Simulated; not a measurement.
# O2Tm2I2, r2SCAN: a self-consistent calculation at fixed positions

Program: an electronic-structure code (development build), plane waves with its own PAW datasets. The cell is a known structure type with other elements put in, at an estimated volume. It was generated, and needn't be a real material.

## Input

Lengths are in Å, energies in eV and positions fractional. Keys for the starting density, mixing and convergence are left out.

```yaml
crystal:
  lattice:
    - [4.095393, 0.0, 0.0]
    - [0.0, 4.095393, 0.0]
    - [0.0, 0.0, 9.293741]
  atoms:
    - { symbol: O, position: [0.0, 0.0, 0.0] }
    - { symbol: O, position: [0.5, 0.5, 0.0] }
    - { symbol: Tm, position: [0.0, 0.5, 0.1311] }
    - { symbol: Tm, position: [0.5, 0.0, 0.8689] }
    - { symbol: I, position: [0.0, 0.5, 0.6699] }
    - { symbol: I, position: [0.5, 0.0, 0.3301] }
kpoints:
  mp_grid: { grid: [5, 5, 2], shift: [0.5, 0.5, 0.0] }
magnetization:
  spin_polarized: false
scf:
  occupations: { method: fermi_dirac, width: 0.0448 }
  lower_state_search: standard
hamiltonian:
  pseudopotentials: { kind: paw }
  xc: r2scan
basis:
  ecutwfc: 500
```

## Result

- Free energy: -42046.1009 eV per cell, -7007.6835 eV per atom (its zero depends on the PAW datasets)
- Energy extrapolated to zero smearing: -42045.9911 eV per cell
- Valence electrons: 92
- k-points at the start of the run: 26 (the crystal's symmetry wasn't imposed)
- Spin: not polarised

Electrons near each atom are the smooth valence density's integral over a sphere (radii in Å: O 0.95, Tm 1.40, I 1.40). The spheres may overlap, only waves up to 11 Å⁻¹ are summed, and the values aren't ionic charges.

| Atom | Electrons |
|---|---|
| O 1 | 5.61 |
| O 2 | 5.61 |
| Tm 3 | 20.64 |
| Tm 4 | 20.64 |
| I 5 | 15.10 |
| I 6 | 15.10 |

Long-wave Fourier components of the smooth valence density, as its integral over the cell times exp(-iG·r), in electrons:

| h k l | d, Å | Re | Im |
|---|---|---|---|
| 0 0 1 | 9.294 | 25.9 | 0.00 |
| 0 0 2 | 4.647 | -6.20 | 0.00 |
| 0 1 1 | 3.748 | 0.00 | 4.57 |
| 0 1 -1 | 3.748 | 0.00 | -4.57 |
| 1 0 1 | 3.748 | 0.00 | -4.56 |
| 1 0 -1 | 3.748 | 0.00 | 4.58 |
| 0 0 3 | 3.098 | 4.93 | 0.00 |
| 0 1 2 | 3.072 | 0.00 | 49.1 |
| 0 1 -2 | 3.072 | 0.00 | -49.1 |
| 1 0 2 | 3.072 | 0.00 | -49.1 |
| 1 0 -2 | 3.072 | 0.00 | 49.1 |
| 1 1 0 | 2.896 | -41.3 | 0.00 |
| 1 -1 0 | 2.896 | -41.3 | 0.00 |
| 1 1 1 | 2.765 | -2.71 | 0.00 |

This state isn't known to be the ground state.
